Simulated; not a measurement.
# Y2Ir4, r2SCAN: a self-consistent calculation at fixed positions

Program: an electronic-structure code (development build), plane waves with its own PAW datasets. The cell is strained, with displaced atoms. It was generated, and needn't be a real material.

## Input

Lengths are in Å, energies in eV and positions fractional. Keys for the starting density, mixing and convergence are left out.

```yaml
crystal:
  lattice:
    - [0.036699, 3.865279, 3.964693]
    - [3.746267, 0.115412, 3.88598]
    - [3.746623, 3.786923, 0.115055]
  atoms:
    - { symbol: "Y", position: [0.998751, 0.992179, 0.042643] }
    - { symbol: "Y", position: [0.280368, 0.209973, 0.255449] }
    - { symbol: Ir, position: [0.619076, 0.607087, 0.646193] }
    - { symbol: Ir, position: [0.112801, 0.591434, 0.657205] }
    - { symbol: Ir, position: [0.637966, 0.624242, 0.094234] }
    - { symbol: Ir, position: [0.647206, 0.133168, 0.623785] }
kpoints:
  mp_grid: { grid: [4, 4, 4], shift: [0.0, 0.5, 0.5] }
magnetization:
  spin_polarized: false
scf:
  occupations: { method: fermi_dirac }
  lower_state_search: "off"
hamiltonian:
  pseudopotentials: { kind: paw }
  xc: r2scan
basis:
  ecutwfc: 500
```

## Result

- Free energy: -55518.9699 eV per cell, -9253.1617 eV per atom (its zero depends on the PAW datasets)
- Energy extrapolated to zero smearing: -55518.9100 eV per cell
- Valence electrons: 90
- k-points at the start of the run: 32
- Spin: not polarised

Electrons near each atom are the smooth valence density's integral over a sphere (radii in Å: Y 1.40, Ir 1.40). The spheres may overlap, only waves up to 11 Å⁻¹ are summed, and the values aren't ionic charges.

| Atom | Electrons |
|---|---|
| Y 1 | 8.96 |
| Y 2 | 8.94 |
| Ir 3 | 16.18 |
| Ir 4 | 16.20 |
| Ir 5 | 16.28 |
| Ir 6 | 16.21 |

Long-wave Fourier components of the smooth valence density, as its integral over the cell times exp(-iG·r), in electrons:

| h k l | d, Å | Re | Im |
|---|---|---|---|
| 1 1 1 | 4.473 | -11.3 | -12.6 |
| 1 0 0 | 4.415 | -10.1 | 13.7 |
| 0 0 1 | 4.300 | -6.75 | 13.8 |
| 0 1 0 | 4.298 | -12.4 | 7.93 |
| 1 1 0 | 3.864 | -0.25 | -0.59 |
| 1 0 1 | 3.765 | -2.62 | -0.25 |
| 0 1 1 | 3.728 | -1.97 | -3.10 |
| 2 1 1 | 2.767 | 8.82 | -6.34 |
| 1 2 1 | 2.695 | 8.60 | 5.12 |
| 1 0 -1 | 2.671 | 9.07 | 0.69 |
| 1 1 2 | 2.662 | 8.60 | -6.34 |
| 1 -1 0 | 2.636 | 8.30 | -1.53 |
| 0 1 -1 | 2.631 | 7.48 | 10.4 |
| 2 2 1 | 2.358 | 14.6 | -13.5 |

This state isn't known to be the ground state.
